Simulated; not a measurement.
# BaNiY2C5, BLYP: a self-consistent calculation at fixed positions

Program: an electronic-structure code (development build), plane waves with its own PAW datasets. The cell is a known structure type with other elements put in, at an estimated volume. It was generated, and needn't be a real material.

## Input

Lengths are in Å, energies in eV and positions fractional. Keys for the starting density, mixing and convergence are left out.

```yaml
crystal:
  lattice:
    - [0.0, 5.740379, 0.0]
    - [3.746042, 0.0, 0.0]
    - [1.873021, 2.870189, -5.635846]
  atoms:
    - { symbol: Ba, position: [0.0, 0.0, 0.0] }
    - { symbol: Ni, position: [0.5, 0.5, 0.0] }
    - { symbol: "Y", position: [0.7025, 0.2025, 0.595] }
    - { symbol: "Y", position: [0.2975, 0.7975, 0.405] }
    - { symbol: C, position: [0.111, 0.3512, 0.2976] }
    - { symbol: C, position: [0.5914, 0.3512, 0.2976] }
    - { symbol: C, position: [0.889, 0.6488, 0.7024] }
    - { symbol: C, position: [0.4086, 0.6488, 0.7024] }
    - { symbol: C, position: [0.5, 0.0, 0.0] }
kpoints:
  mp_grid: { grid: [4, 5, 3], shift: [0.5, 0.0, 0.5] }
magnetization:
  spin_polarized: false
scf:
  occupations: { method: fermi_dirac }
  lower_state_search: "off"
hamiltonian:
  pseudopotentials: { kind: paw }
  xc: blyp
basis:
  ecutwfc: 420
```

## Result

- Free energy: -20788.6192 eV per cell, -2309.8466 eV per atom (its zero depends on the PAW datasets)
- Energy extrapolated to zero smearing: -20788.5090 eV per cell
- Valence electrons: 70
- k-points at the start of the run: 30
- Spin: not polarised

Electrons near each atom are the smooth valence density's integral over a sphere (radii in Å: Ba 1.40, Ni 1.38, Y 1.40, C 1.06). The spheres may overlap, only waves up to 11 Å⁻¹ are summed, and the values aren't ionic charges.

| Atom | Electrons |
|---|---|
| Ba 1 | 7.50 |
| Ni 2 | 18.49 |
| Y 3 | 9.47 |
| Y 4 | 9.47 |
| C 5 | 3.58 |
| C 6 | 3.58 |
| C 7 | 3.58 |
| C 8 | 3.58 |
| C 9 | 3.82 |

Long-wave Fourier components of the smooth valence density, as its integral over the cell times exp(-iG·r), in electrons:

| h k l | d, Å | Re | Im |
|---|---|---|---|
| 0 0 1 | 5.636 | 8.53 | 0.00 |
| 1 0 1 | 5.115 | -18.1 | 0.00 |
| 1 0 0 | 5.115 | -18.1 | 0.00 |
| 0 1 0 | 3.555 | -10.0 | 0.00 |
| 0 1 1 | 3.555 | -10.0 | 0.00 |
| 1 0 2 | 3.144 | -3.18 | 0.00 |
| 1 0 -1 | 3.144 | -3.18 | 0.00 |
| 1 1 1 | 3.137 | 4.33 | 0.00 |
| 1 -1 0 | 3.137 | 4.33 | 0.00 |
| 2 0 1 | 2.870 | 19.7 | 0.00 |
| 0 0 2 | 2.818 | 14.7 | 0.00 |
| 1 1 0 | 2.741 | 21.5 | 0.00 |
| 1 1 2 | 2.741 | 21.5 | 0.00 |
| 1 -1 1 | 2.741 | 21.5 | 0.00 |

This state isn't known to be the ground state.
